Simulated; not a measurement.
# Mo2InO8Rb, r2SCAN +U: a self-consistent calculation at fixed positions

Program: an electronic-structure code (development build), plane waves with its own PAW datasets. The cell is strained, with displaced atoms. It was generated, and needn't be a real material.

## Input

Lengths are in Å, energies in eV and positions fractional. Keys for the starting density, mixing and convergence are left out.

```yaml
crystal:
  lattice:
    - [5.938726, 0.010674, 0.009826]
    - [-2.960119, 5.201424, 0.021892]
    - [0.012877, 0.040561, 7.844958]
  atoms:
    - { symbol: Mo, position: [0.349951, 0.659805, 0.243056] }
    - { symbol: Mo, position: [0.669497, 0.318627, 0.74901] }
    - { symbol: In, position: [0.998527, 0.010464, 0.994498] }
    - { symbol: O, position: [0.31097, 0.649369, 0.492859] }
    - { symbol: O, position: [0.646416, 0.333206, 0.498938] }
    - { symbol: Rb, position: [0.004697, 0.983128, 0.508648] }
    - { symbol: O, position: [0.140991, 0.288051, 0.176842] }
    - { symbol: O, position: [0.693552, 0.847342, 0.168512] }
    - { symbol: O, position: [0.171831, 0.852003, 0.181226] }
    - { symbol: O, position: [0.320795, 0.155791, 0.819526] }
    - { symbol: O, position: [0.853155, 0.699664, 0.832676] }
    - { symbol: O, position: [0.864025, 0.149245, 0.816997] }
kpoints:
  mp_grid: { grid: [4, 4, 3], shift: [0.5, 0.5, 0.5] }
magnetization:
  spin_polarized: false
scf:
  occupations: { method: fermi_dirac, width: 0.0524 }
  lower_state_search: "off"
hamiltonian:
  pseudopotentials: { kind: paw }
  xc: r2scan
  hubbard:
    projectors: all-electron-ortho-atomic
    sites: [{ species: Mo, l: d, u_eff: 0.79 }]
basis:
  ecutwfc: 500
```

## Result

- Free energy: -23370.3930 eV per cell, -1947.5327 eV per atom (its zero depends on the PAW datasets)
- Energy extrapolated to zero smearing: -23370.3930 eV per cell
- Valence electrons: 98
- k-points at the start of the run: 24
- Spin: not polarised

Electrons near each atom are the smooth valence density's integral over a sphere (radii in Å: Mo 1.40, In 1.40, O 0.95, Rb 1.40). The spheres may overlap, only waves up to 11 Å⁻¹ are summed, and the values aren't ionic charges.

| Atom | Electrons |
|---|---|
| Mo 1 | 12.77 |
| Mo 2 | 12.69 |
| In 3 | 11.81 |
| O 4 | 5.48 |
| O 5 | 5.46 |
| Rb 6 | 7.46 |
| O 7 | 5.63 |
| O 8 | 5.70 |
| O 9 | 5.58 |
| O 10 | 5.65 |
| O 11 | 5.59 |
| O 12 | 5.69 |

Eigenvalues of the Hubbard occupation matrices (for one spin):

- Mo 1 4d: 0.38 0.39 0.39 0.41 0.42
- Mo 2 4d: 0.38 0.38 0.39 0.41 0.42

Long-wave Fourier components of the smooth valence density, as its integral over the cell times exp(-iG·r), in electrons:

| h k l | d, Å | Re | Im |
|---|---|---|---|
| 0 0 1 | 7.845 | 8.18 | 0.56 |
| 0 1 0 | 5.207 | 10.3 | -1.15 |
| 1 0 0 | 5.167 | 8.76 | -0.55 |
| 1 -1 0 | 5.151 | 10.3 | 0.84 |
| 0 1 1 | 4.359 | 36.9 | 1.66 |
| 1 0 1 | 4.331 | -11.1 | 2.91 |
| 0 1 -1 | 4.317 | -10.7 | -1.62 |
| 1 -1 -1 | 4.310 | -11.2 | 3.12 |
| 1 -1 1 | 4.301 | 35.9 | 1.55 |
| 1 0 -1 | 4.299 | 35.4 | -0.99 |
| 0 0 2 | 3.922 | -12.3 | -0.56 |
| 0 1 2 | 3.148 | 13.8 | 0.74 |
| 1 0 2 | 3.136 | 6.43 | 0.76 |
| 1 -1 -2 | 3.124 | 5.26 | -1.74 |

This state isn't known to be the ground state.
